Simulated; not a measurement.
# Cu2O6C2H4, PBE: a self-consistent calculation at fixed positions

Program: an electronic-structure code (development build), plane waves with its own PAW datasets. The cell is strained, with displaced atoms. It was generated, and needn't be a real material.

## Input

Lengths are in Å, energies in eV and positions fractional. Keys for the starting density, mixing and convergence are left out.

```yaml
crystal:
  lattice:
    - [3.21308, 0.003459, 0.003358]
    - [0.006306, 5.866656, -0.005313]
    - [-1.454918, -0.00792, 7.003058]
  atoms:
    - { symbol: Cu, position: [0.486701, 0.509201, 0.499502] }
    - { symbol: Cu, position: [0.497407, 0.004545, 0.496026] }
    - { symbol: O, position: [0.094995, 0.744651, 0.437505] }
    - { symbol: O, position: [0.89225, 0.248135, 0.559505] }
    - { symbol: O, position: [0.425107, 0.433419, 0.22957] }
    - { symbol: O, position: [0.576403, 0.933775, 0.767432] }
    - { symbol: O, position: [0.578361, 0.554946, 0.771521] }
    - { symbol: O, position: [0.434267, 0.067574, 0.232604] }
    - { symbol: C, position: [0.421133, 0.249655, 0.155858] }
    - { symbol: C, position: [0.581916, 0.75432, 0.84366] }
    - { symbol: H, position: [0.403492, 0.246031, 0.00593] }
    - { symbol: H, position: [0.604969, 0.751022, 0.997135] }
    - { symbol: H, position: [0.048311, 0.754804, 0.322862] }
    - { symbol: H, position: [0.942584, 0.242185, 0.682616] }
kpoints:
  mp_grid: { grid: [6, 3, 3], shift: [0.0, 0.0, 0.5] }
magnetization:
  spin_polarized: false
scf:
  occupations: { method: fermi_dirac }
  lower_state_search: "off"
hamiltonian:
  pseudopotentials: { kind: paw }
  xc: pbe
basis:
  ecutwfc: 420
```

## Result

- Free energy: -17214.0629 eV per cell, -1229.5759 eV per atom (its zero depends on the PAW datasets)
- Energy extrapolated to zero smearing: -17213.9466 eV per cell
- Valence electrons: 86
- k-points at the start of the run: 28
- Spin: not polarised

Electrons near each atom are the smooth valence density's integral over a sphere (radii in Å: Cu 1.40, O 0.95, C 1.06, H 0.66). The spheres may overlap, only waves up to 11 Å⁻¹ are summed, and the values aren't ionic charges.

| Atom | Electrons |
|---|---|
| Cu 1 | 19.18 |
| Cu 2 | 19.17 |
| O 3 | 6.03 |
| O 4 | 5.95 |
| O 5 | 6.08 |
| O 6 | 6.09 |
| O 7 | 5.95 |
| O 8 | 6.09 |
| C 9 | 6.19 |
| C 10 | 5.87 |
| H 11 | 0.92 |
| H 12 | 0.88 |
| H 13 | 1.60 |
| H 14 | 1.38 |

Long-wave Fourier components of the smooth valence density, as its integral over the cell times exp(-iG·r), in electrons:

| h k l | d, Å | Re | Im |
|---|---|---|---|
| 0 0 1 | 7.005 | -38.6 | -0.61 |
| 0 1 0 | 5.867 | -0.11 | 0.08 |
| 0 1 -1 | 4.502 | 7.66 | -0.18 |
| 0 1 1 | 4.494 | -7.89 | -0.86 |
| 0 0 2 | 3.502 | 18.1 | 1.05 |
| 1 0 0 | 3.147 | -42.4 | -0.74 |
| 1 0 -1 | 3.116 | 29.0 | 0.78 |
| 0 1 -2 | 3.010 | 12.7 | 0.22 |
| 0 1 2 | 3.005 | -12.8 | 1.11 |
| 0 2 0 | 2.933 | 25.6 | -2.39 |
| 1 1 0 | 2.775 | -0.40 | 1.42 |
| 1 -1 0 | 2.771 | -0.03 | 0.97 |
| 1 1 -1 | 2.755 | -19.0 | -1.29 |
| 1 -1 -1 | 2.749 | 18.9 | -1.73 |

This state isn't known to be the ground state.
